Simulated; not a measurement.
# LuN, a composed functional: a self-consistent calculation at fixed positions

Program: an electronic-structure code (development build), plane waves with its own PAW datasets. The cell is a known structure type with other elements put in, at an estimated volume, with no exact symmetry. It was generated, and needn't be a real material.

## Input

Lengths are in Å, energies in eV and positions fractional. Keys for the starting density, mixing and convergence are left out.

```yaml
crystal:
  lattice:
    - [-0.00326757, 2.32560805, 2.3317699]
    - [2.31907984, -0.0015011, 2.33000343]
    - [2.31617467, 2.32093641, 0.00140407]
  atoms:
    - { symbol: Lu, position: [0.036315, 0.941681, 0.982332] }
    - { symbol: "N", position: [0.474782, 0.51916, 0.491108] }
kpoints:
  mp_grid: { grid: [7, 7, 7], shift: [0.5, 0.0, 0.0] }
magnetization:
  spin_polarized: false
scf:
  occupations: { method: fermi_dirac }
  lower_state_search: "off"
hamiltonian:
  pseudopotentials: { kind: paw }
  xc: { exchange: rpbe, correlation: lda }
basis:
  ecutwfc: 420
```

## Result

- Free energy: -15222.5573 eV per cell, -7611.2786 eV per atom (its zero depends on the PAW datasets)
- Energy extrapolated to zero smearing: -15222.5572 eV per cell
- Valence electrons: 30
- k-points at the start of the run: 172
- Spin: not polarised

Electrons near each atom are the smooth valence density's integral over a sphere (radii in Å: Lu 1.40, N 1.02). The spheres may overlap, only waves up to 11 Å⁻¹ are summed, and the values aren't ionic charges.

| Atom | Electrons |
|---|---|
| Lu 1 | 23.33 |
| N 2 | 5.07 |

Long-wave Fourier components of the smooth valence density, as its integral over the cell times exp(-iG·r), in electrons:

| h k l | d, Å | Re | Im |
|---|---|---|---|
| 1 0 0 | 2.688 | 12.5 | -4.17 |
| 0 1 0 | 2.685 | 11.8 | 6.17 |
| 1 1 1 | 2.683 | 12.4 | 3.67 |
| 0 0 1 | 2.681 | 12.8 | 1.60 |
| 1 1 0 | 2.330 | 17.2 | 2.10 |
| 1 0 1 | 2.324 | 17.1 | -1.08 |
| 0 1 1 | 2.319 | 15.6 | 6.41 |
| 2 1 1 | 1.647 | 11.2 | 0.55 |
| 0 1 -1 | 1.644 | 10.9 | 2.25 |
| 1 0 -1 | 1.644 | 10.6 | -3.13 |
| 1 -1 0 | 1.644 | 9.47 | -5.13 |
| 1 2 1 | 1.644 | 9.40 | 5.64 |
| 1 1 2 | 1.639 | 10.5 | 3.65 |
| 2 1 0 | 1.405 | 6.79 | -0.82 |

This state isn't known to be the ground state.
